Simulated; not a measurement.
# Si2Mo9CuB4, BLYP: a self-consistent calculation at fixed positions

Program: an electronic-structure code (development build), plane waves with its own PAW datasets. The cell is a crystal's, with a point defect. It was generated, and needn't be a real material.

## Input

Lengths are in Å, energies in eV and positions fractional. Keys for the starting density, mixing and convergence are left out.

```yaml
crystal:
  lattice:
    - [0.023712, 6.059961, 0.006546]
    - [5.986912, 0.023712, -0.037798]
    - [3.039985, 3.035832, -5.461099]
  atoms:
    - { symbol: Si, position: [0.245845, 0.282416, 0.490593] }
    - { symbol: Si, position: [0.780472, 0.773731, 0.467074] }
    - { symbol: Mo, position: [0.779432, 0.274523, 0.738928] }
    - { symbol: Mo, position: [0.291858, 0.489589, 0.71945] }
    - { symbol: Mo, position: [0.481563, 0.012918, 0.693564] }
    - { symbol: Mo, position: [0.972417, 0.787786, 0.714269] }
    - { symbol: Cu, position: [0.699396, 0.501328, 0.304942] }
    - { symbol: Mo, position: [0.182065, 0.665785, 0.282481] }
    - { symbol: Mo, position: [0.0278, 0.200589, 0.265848] }
    - { symbol: Mo, position: [0.515177, 0.031927, 0.288935] }
    - { symbol: Mo, position: [0.992077, 0.005236, 0.025703] }
    - { symbol: Mo, position: [0.476792, 0.516879, 0.007192] }
    - { symbol: B, position: [0.911296, 0.403857, 0.983515] }
    - { symbol: B, position: [0.378735, 0.083892, 0.025189] }
    - { symbol: B, position: [0.133216, 0.616055, 0.007515] }
    - { symbol: B, position: [0.622077, 0.870939, 0.024951] }
kpoints:
  mp_grid: { grid: [4, 4, 4], shift: [0.5, 0.0, 0.0] }
magnetization:
  spin_polarized: false
scf:
  occupations: { method: fermi_dirac }
  lower_state_search: "off"
hamiltonian:
  pseudopotentials: { kind: paw }
  xc: blyp
basis:
  ecutwfc: 420
```

## Result

- Free energy: -53259.3632 eV per cell, -3328.7102 eV per atom (its zero depends on the PAW datasets)
- Energy extrapolated to zero smearing: -53259.2229 eV per cell
- Valence electrons: 165
- k-points at the start of the run: 32
- Spin: not polarised

Electrons near each atom are the smooth valence density's integral over a sphere (radii in Å: Si 1.40, Mo 1.40, Cu 1.40, B 1.15). The spheres may overlap, only waves up to 11 Å⁻¹ are summed, and the values aren't ionic charges.

| Atom | Electrons |
|---|---|
| Si 1 | 4.29 |
| Si 2 | 4.24 |
| Mo 3 | 12.98 |
| Mo 4 | 13.02 |
| Mo 5 | 12.89 |
| Mo 6 | 12.92 |
| Cu 7 | 18.84 |
| Mo 8 | 13.30 |
| Mo 9 | 13.19 |
| Mo 10 | 12.97 |
| Mo 11 | 13.18 |
| Mo 12 | 13.15 |
| B 13 | 3.30 |
| B 14 | 3.23 |
| B 15 | 3.30 |
| B 16 | 3.11 |

Long-wave Fourier components of the smooth valence density, as its integral over the cell times exp(-iG·r), in electrons:

| h k l | d, Å | Re | Im |
|---|---|---|---|
| 0 0 1 | 5.445 | 5.14 | -9.18 |
| 1 0 0 | 5.300 | -0.87 | 4.33 |
| 1 0 1 | 5.290 | 7.45 | -4.63 |
| 0 1 1 | 5.274 | 1.21 | 5.86 |
| 0 1 0 | 5.218 | -7.60 | -3.38 |
| 1 1 1 | 4.276 | -8.10 | -1.63 |
| 1 -1 0 | 4.242 | -3.51 | -3.68 |
| 1 1 2 | 3.375 | 18.2 | 0.68 |
| 1 -1 -1 | 3.364 | 19.0 | 12.5 |
| 1 1 0 | 3.351 | 14.8 | 1.49 |
| 1 -1 1 | 3.329 | 9.42 | 3.31 |
| 0 1 2 | 3.122 | 7.25 | -7.21 |
| 1 0 -1 | 3.117 | -1.48 | -3.50 |
| 1 0 2 | 3.111 | -9.31 | -8.23 |

This state isn't known to be the ground state.
